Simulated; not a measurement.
# Ag2Rb6, HSE06: a self-consistent calculation at fixed positions

Program: an electronic-structure code (development build), plane waves with its own PAW datasets. The cell is a known structure type with other elements put in, at an estimated volume. It was generated, and needn't be a real material.

## Input

Lengths are in Å, energies in eV and positions fractional. Keys for the starting density, mixing and convergence are left out.

```yaml
crystal:
  lattice:
    - [6.04194, 0.0, 0.0]
    - [-3.02097, 5.232477, 0.0]
    - [0.0, 0.0, 10.67288]
  atoms:
    - { symbol: Ag, position: [0.3333, 0.6667, 0.25] }
    - { symbol: Ag, position: [0.6666, 0.3333, 0.75] }
    - { symbol: Rb, position: [0.0, 0.0, 0.25] }
    - { symbol: Rb, position: [0.0, 0.0, 0.75] }
    - { symbol: Rb, position: [0.3333, 0.6667, 0.583] }
    - { symbol: Rb, position: [0.6666, 0.3333, 0.083] }
    - { symbol: Rb, position: [0.3333, 0.6667, 0.917] }
    - { symbol: Rb, position: [0.6667, 0.3334, 0.417] }
kpoints:
  mp_grid: { grid: [2, 2, 1], shift: [0, 0, 0] }
magnetization:
  spin_polarized: false
scf:
  occupations: { method: fermi_dirac, width: 0.1025 }
hamiltonian:
  pseudopotentials: { kind: paw }
  xc: hse06
basis:
  ecutwfc: 420
```

## Result

The hybrid ran on the mesh above. Its free energy and density were then corrected to a 4×4×2 mesh, by adding the change that a PBE run showed between the two meshes.

- Free energy: -34804.6356 eV per cell, -4350.5794 eV per atom (its zero depends on the PAW datasets)
- Valence electrons: 92
- k-points at the start of the run: 4
- Spin: not polarised

Electrons near each atom are the smooth valence density's integral over a sphere (radii in Å: Ag 1.40, Rb 1.40). The spheres may overlap, only waves up to 11 Å⁻¹ are summed, and the values aren't ionic charges.

| Atom | Electrons |
|---|---|
| Ag 1 | 18.01 |
| Ag 2 | 18.01 |
| Rb 3 | 7.48 |
| Rb 4 | 7.48 |
| Rb 5 | 7.47 |
| Rb 6 | 7.47 |
| Rb 7 | 7.47 |
| Rb 8 | 7.47 |

Long-wave Fourier components of the smooth valence density, as its integral over the cell times exp(-iG·r), in electrons:

| h k l | d, Å | Re | Im |
|---|---|---|---|
| 0 0 2 | 5.336 | -33.3 | 0.00 |
| 0 1 0 | 5.232 | -16.5 | 0.00 |
| 1 0 0 | 5.232 | -16.5 | -0.01 |
| 1 -1 0 | 5.232 | -16.5 | -0.01 |
| 0 1 1 | 4.698 | 17.1 | 0.00 |
| 0 1 -1 | 4.698 | -17.1 | 0.00 |
| 1 0 1 | 4.698 | -17.1 | -0.01 |
| 1 0 -1 | 4.698 | 17.1 | 0.01 |
| 1 -1 1 | 4.698 | 17.1 | 0.01 |
| 1 -1 -1 | 4.698 | -17.1 | -0.01 |
| 0 1 2 | 3.736 | -1.17 | 0.00 |
| 0 1 -2 | 3.736 | -1.17 | 0.00 |
| 1 0 2 | 3.736 | -1.16 | 0.01 |
| 1 0 -2 | 3.736 | -1.16 | 0.00 |

This state isn't known to be the ground state.
